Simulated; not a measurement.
# Cr2Sr4F8, PBE: a self-consistent calculation at fixed positions

Program: an electronic-structure code (development build), plane waves with its own PAW datasets. The cell is a known structure type with other elements put in, then strained and with its atoms displaced. It was generated, and needn't be a real material.

## Input

Lengths are in Å, energies in eV and positions fractional. Keys for the starting density, mixing and convergence are left out.

```yaml
crystal:
  lattice:
    - [3.643041, -0.000136, 0.00135]
    - [-0.000387, 10.382203, -0.005393]
    - [-0.304211, -0.003184, 6.15533]
  atoms:
    - { symbol: Cr, position: [0.021425, 0.018113, 0.03235] }
    - { symbol: Cr, position: [0.038985, 0.507321, 0.515128] }
    - { symbol: Sr, position: [0.482343, 0.163981, 0.402052] }
    - { symbol: Sr, position: [0.475085, 0.670721, 0.079913] }
    - { symbol: Sr, position: [0.51588, 0.838784, 0.588713] }
    - { symbol: Sr, position: [0.543604, 0.308553, 0.90454] }
    - { symbol: F, position: [0.624552, 0.468638, 0.28794] }
    - { symbol: F, position: [0.476592, 0.951437, 0.232828] }
    - { symbol: F, position: [0.394631, 0.552265, 0.751025] }
    - { symbol: F, position: [0.574084, 0.06687, 0.765445] }
    - { symbol: F, position: [0.959822, 0.182479, 0.120604] }
    - { symbol: F, position: [0.970678, 0.70731, 0.369546] }
    - { symbol: F, position: [0.009692, 0.822699, 0.878932] }
    - { symbol: F, position: [0.952746, 0.294163, 0.627199] }
kpoints:
  mp_grid: { grid: [5, 2, 3], shift: [0.5, 0.0, 0.5] }
magnetization:
  spin_polarized: false
scf:
  occupations: { method: fermi_dirac }
  lower_state_search: "off"
hamiltonian:
  pseudopotentials: { kind: paw }
  xc: pbe
basis:
  ecutwfc: 420
```

## Result

- Free energy: -27405.9914 eV per cell, -1957.5708 eV per atom (its zero depends on the PAW datasets)
- Energy extrapolated to zero smearing: -27405.6719 eV per cell
- Valence electrons: 124
- k-points at the start of the run: 16
- Spin: not polarised

Electrons near each atom are the smooth valence density's integral over a sphere (radii in Å: Cr 1.40, Sr 1.40, F 0.96). The spheres may overlap, only waves up to 11 Å⁻¹ are summed, and the values aren't ionic charges.

| Atom | Electrons |
|---|---|
| Cr 1 | 13.51 |
| Cr 2 | 13.19 |
| Sr 3 | 8.12 |
| Sr 4 | 8.05 |
| Sr 5 | 8.05 |
| Sr 6 | 8.09 |
| F 7 | 6.68 |
| F 8 | 6.70 |
| F 9 | 6.72 |
| F 10 | 6.68 |
| F 11 | 6.81 |
| F 12 | 6.70 |
| F 13 | 6.70 |
| F 14 | 6.71 |

Long-wave Fourier components of the smooth valence density, as its integral over the cell times exp(-iG·r), in electrons:

| h k l | d, Å | Re | Im |
|---|---|---|---|
| 0 1 0 | 10.382 | 3.56 | -1.46 |
| 0 0 1 | 6.155 | 0.30 | -0.97 |
| 0 1 -1 | 5.297 | 19.2 | 1.87 |
| 0 1 1 | 5.292 | 23.1 | -5.36 |
| 0 2 0 | 5.191 | 9.50 | -7.20 |
| 0 2 -1 | 3.970 | 6.90 | -0.21 |
| 0 2 1 | 3.966 | -9.30 | -6.52 |
| 1 0 0 | 3.639 | 1.65 | 2.93 |
| 0 3 0 | 3.461 | -6.52 | 1.28 |
| 1 -1 0 | 3.434 | -7.56 | 1.99 |
| 1 1 0 | 3.434 | 5.57 | 1.12 |
| 1 0 -1 | 3.202 | -2.58 | 0.86 |
| 0 0 2 | 3.078 | 4.69 | -2.39 |
| 1 0 1 | 3.067 | 3.22 | -1.64 |

This state isn't known to be the ground state.
